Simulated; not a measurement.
# Mn2, r2SCAN: a self-consistent calculation at fixed positions

Program: an electronic-structure code (development build), plane waves with its own PAW datasets. The cell is a known structure type with other elements put in, at an estimated volume. It was generated, and needn't be a real material.

## Input

Lengths are in Å, energies in eV and positions fractional. Keys for the starting density, mixing and convergence are left out.

```yaml
crystal:
  lattice:
    - [1.436513, 2.488111, 0.0]
    - [-1.436513, 2.488111, 0.0]
    - [0.0, 0.0, 4.556535]
  atoms:
    - { symbol: Mn, position: [0.3333, 0.3334, 0.25] }
    - { symbol: Mn, position: [0.6666, 0.6667, 0.75] }
kpoints:
  mp_grid: { grid: [7, 7, 4], shift: [0.0, 0.0, 0.5] }
magnetization:
  spin_polarized: false
scf:
  occupations: { method: fermi_dirac }
  lower_state_search: "off"
hamiltonian:
  pseudopotentials: { kind: paw }
  xc: r2scan
basis:
  ecutwfc: 500
```

## Result

- Free energy: -7804.1949 eV per cell, -3902.0974 eV per atom (its zero depends on the PAW datasets)
- Energy extrapolated to zero smearing: -7804.1136 eV per cell
- Valence electrons: 30
- k-points at the start of the run: 32
- Spin: not polarised

Electrons near each atom are the smooth valence density's integral over a sphere (radii in Å: Mn 1.40). The spheres may overlap, only waves up to 11 Å⁻¹ are summed, and the values aren't ionic charges.

| Atom | Electrons |
|---|---|
| Mn 1 | 14.14 |
| Mn 2 | 14.14 |

Long-wave Fourier components of the smooth valence density, as its integral over the cell times exp(-iG·r), in electrons:

| h k l | d, Å | Re | Im |
|---|---|---|---|
| 0 1 0 | 2.488 | -9.04 | 0.00 |
| 1 0 0 | 2.488 | -9.04 | 0.00 |
| 1 1 0 | 2.488 | -9.03 | 0.00 |
| 0 0 2 | 2.278 | -16.8 | 0.00 |
| 0 1 1 | 2.184 | -14.0 | 0.00 |
| 0 1 -1 | 2.184 | 14.0 | 0.00 |
| 1 0 1 | 2.184 | -14.0 | 0.00 |
| 1 0 -1 | 2.184 | 14.0 | 0.00 |
| 1 1 1 | 2.184 | 14.0 | 0.00 |
| 1 1 -1 | 2.184 | -14.0 | 0.00 |
| 0 1 2 | 1.680 | 6.13 | 0.00 |
| 0 1 -2 | 1.680 | 6.13 | 0.00 |
| 1 0 2 | 1.680 | 6.13 | 0.00 |
| 1 0 -2 | 1.680 | 6.13 | 0.00 |

This state isn't known to be the ground state.
